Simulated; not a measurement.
# Eu2F4, a composed functional +U: a self-consistent calculation at fixed positions

Program: an electronic-structure code (development build), plane waves with its own PAW datasets. The cell is strained, with displaced atoms. It was generated, and needn't be a real material.

## Input

Lengths are in Å, energies in eV and positions fractional. Keys for the starting density, mixing and convergence are left out.

```yaml
crystal:
  lattice:
    - [-2.90422, 5.824635, 2.991058]
    - [2.704775, -0.007298, 2.806209]
    - [2.783137, 2.894606, -0.085659]
  atoms:
    - { symbol: Eu, position: [0.006556, 0.03658, 0.994674], spin: 7.0 }
    - { symbol: Eu, position: [0.502485, 0.50818, 0.990154], spin: 7.0 }
    - { symbol: F, position: [0.124807, 0.384602, 0.255718] }
    - { symbol: F, position: [0.623176, 0.855772, 0.281268] }
    - { symbol: F, position: [0.369172, 0.130318, 0.757672] }
    - { symbol: F, position: [0.882889, 0.655243, 0.735635] }
kpoints:
  mp_grid: { grid: [3, 5, 5], shift: [0.0, 0.0, 0.0] }
magnetization:
  spin_polarized: true
scf:
  occupations: { method: fermi_dirac }
hamiltonian:
  pseudopotentials: { kind: paw }
  xc: { exchange: r2scan, correlation: pbe }
  hubbard: { sites: [{ species: Eu, l: f, u_eff: 3.69 }], projectors: atomic }
basis:
  ecutwfc: 500
```

## Result

- Free energy: -20808.8514 eV per cell, -3468.1419 eV per atom (its zero depends on the PAW datasets)
- Energy extrapolated to zero smearing: -20808.8513 eV per cell
- Valence electrons: 62
- k-points at the start of the run: 38
- Spin: collinear
- Total spin moment of the cell: about 14.0 μB

Electrons near each atom are the smooth valence density's integral over a sphere (radii in Å: Eu 1.40, F 0.96). The spheres may overlap, only waves up to 11 Å⁻¹ are summed, and the values aren't ionic charges. The spin moments are the program's own, from other spheres that don't overlap.

| Atom | Electrons | Spin moment, μB |
|---|---|---|
| Eu 1 | 14.91 | 6.74 |
| Eu 2 | 14.89 | 6.76 |
| F 3 | 6.79 | -0.01 |
| F 4 | 6.78 | -0.01 |
| F 5 | 6.79 | -0.01 |
| F 6 | 6.78 | -0.01 |

Long-wave Fourier components of the smooth valence density, as its integral over the cell times exp(-iG·r), in electrons:

| h k l | d, Å | Re | Im |
|---|---|---|---|
| 1 0 0 | 6.773 | 0.37 | -0.84 |
| 1 0 1 | 3.500 | 0.36 | -1.51 |
| 0 1 0 | 3.417 | -0.33 | -0.61 |
| 2 0 0 | 3.386 | 22.1 | -1.27 |
| 0 0 1 | 3.364 | 20.1 | 1.10 |
| 0 1 1 | 3.326 | -0.18 | -2.04 |
| 1 -1 0 | 3.241 | 22.4 | 2.37 |
| 1 1 1 | 3.230 | 20.6 | -2.49 |
| 2 0 1 | 2.905 | -2.65 | 0.86 |
| 1 1 0 | 2.891 | -2.89 | -2.32 |
| 1 -1 -1 | 2.790 | -2.90 | -0.70 |
| 1 0 -1 | 2.685 | -0.14 | -1.34 |
| 2 1 1 | 2.626 | -0.95 | -2.99 |
| 2 -1 0 | 2.596 | -0.71 | 1.64 |

This state isn't known to be the ground state.
